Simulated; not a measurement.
# As3Cd4Ca2, PBE: a self-consistent calculation at fixed positions

Program: an electronic-structure code (development build), plane waves with its own PAW datasets. The cell is a crystal's, with a point defect. It was generated, and needn't be a real material.

## Input

Lengths are in Å, energies in eV and positions fractional. Keys for the starting density, mixing and convergence are left out.

```yaml
crystal:
  lattice:
    - [6.689538, 3.88937, -0.101914]
    - [-2.293762, 4.000075, -0.046694]
    - [-0.045172, -0.114294, 7.057682]
  atoms:
    - { symbol: As, position: [0.170835, 0.497828, 0.249717] }
    - { symbol: As, position: [0.669037, 0.996434, 0.246663] }
    - { symbol: As, position: [0.325627, 0.997776, 0.768559] }
    - { symbol: Cd, position: [0.165689, 0.504473, 0.631726] }
    - { symbol: Cd, position: [0.668814, 0.993815, 0.629982] }
    - { symbol: Cd, position: [0.340026, 0.990742, 0.361255] }
    - { symbol: Cd, position: [0.83242, 0.496263, 0.366444] }
    - { symbol: Ca, position: [0.003803, 0.020692, 0.995926] }
    - { symbol: Ca, position: [0.502338, 0.507735, 0.994746] }
kpoints:
  mp_grid: { grid: [3, 4, 3], shift: [0.5, 0.0, 0.5] }
magnetization:
  spin_polarized: false
scf:
  occupations: { method: fermi_dirac }
  lower_state_search: "off"
hamiltonian:
  pseudopotentials: { kind: paw }
  xc: pbe
basis:
  ecutwfc: 420
```

## Result

- Free energy: -51223.6388 eV per cell, -5691.5154 eV per atom (its zero depends on the PAW datasets)
- Energy extrapolated to zero smearing: -51223.6018 eV per cell
- Valence electrons: 145
- k-points at the start of the run: 19
- Spin: not polarised

Electrons near each atom are the smooth valence density's integral over a sphere (radii in Å: As 1.40, Cd 1.40, Ca 1.40). The spheres may overlap, only waves up to 11 Å⁻¹ are summed, and the values aren't ionic charges.

| Atom | Electrons |
|---|---|
| As 1 | 14.07 |
| As 2 | 14.08 |
| As 3 | 14.04 |
| Cd 4 | 18.70 |
| Cd 5 | 18.68 |
| Cd 6 | 18.73 |
| Cd 7 | 18.68 |
| Ca 8 | 8.34 |
| Ca 9 | 8.35 |

Long-wave Fourier components of the smooth valence density, as its integral over the cell times exp(-iG·r), in electrons:

| h k l | d, Å | Re | Im |
|---|---|---|---|
| 1 0 0 | 7.736 | -6.99 | -12.0 |
| 0 0 1 | 7.055 | -30.0 | -14.1 |
| 1 0 -1 | 5.283 | -12.1 | 2.66 |
| 1 0 1 | 5.145 | 10.5 | -6.92 |
| 0 1 0 | 4.610 | 12.5 | 1.37 |
| 1 1 0 | 3.970 | -34.4 | 8.09 |
| 1 -1 0 | 3.951 | -35.6 | 12.5 |
| 0 1 -1 | 3.897 | 2.27 | -12.7 |
| 2 0 0 | 3.868 | -36.2 | -10.1 |
| 0 1 1 | 3.823 | 1.47 | 9.52 |
| 0 0 2 | 3.527 | -26.9 | 2.47 |
| 1 1 -1 | 3.507 | 40.1 | -8.99 |
| 1 -1 1 | 3.453 | 23.9 | 5.78 |
| 1 -1 -1 | 3.441 | 39.8 | -8.32 |

This state isn't known to be the ground state.
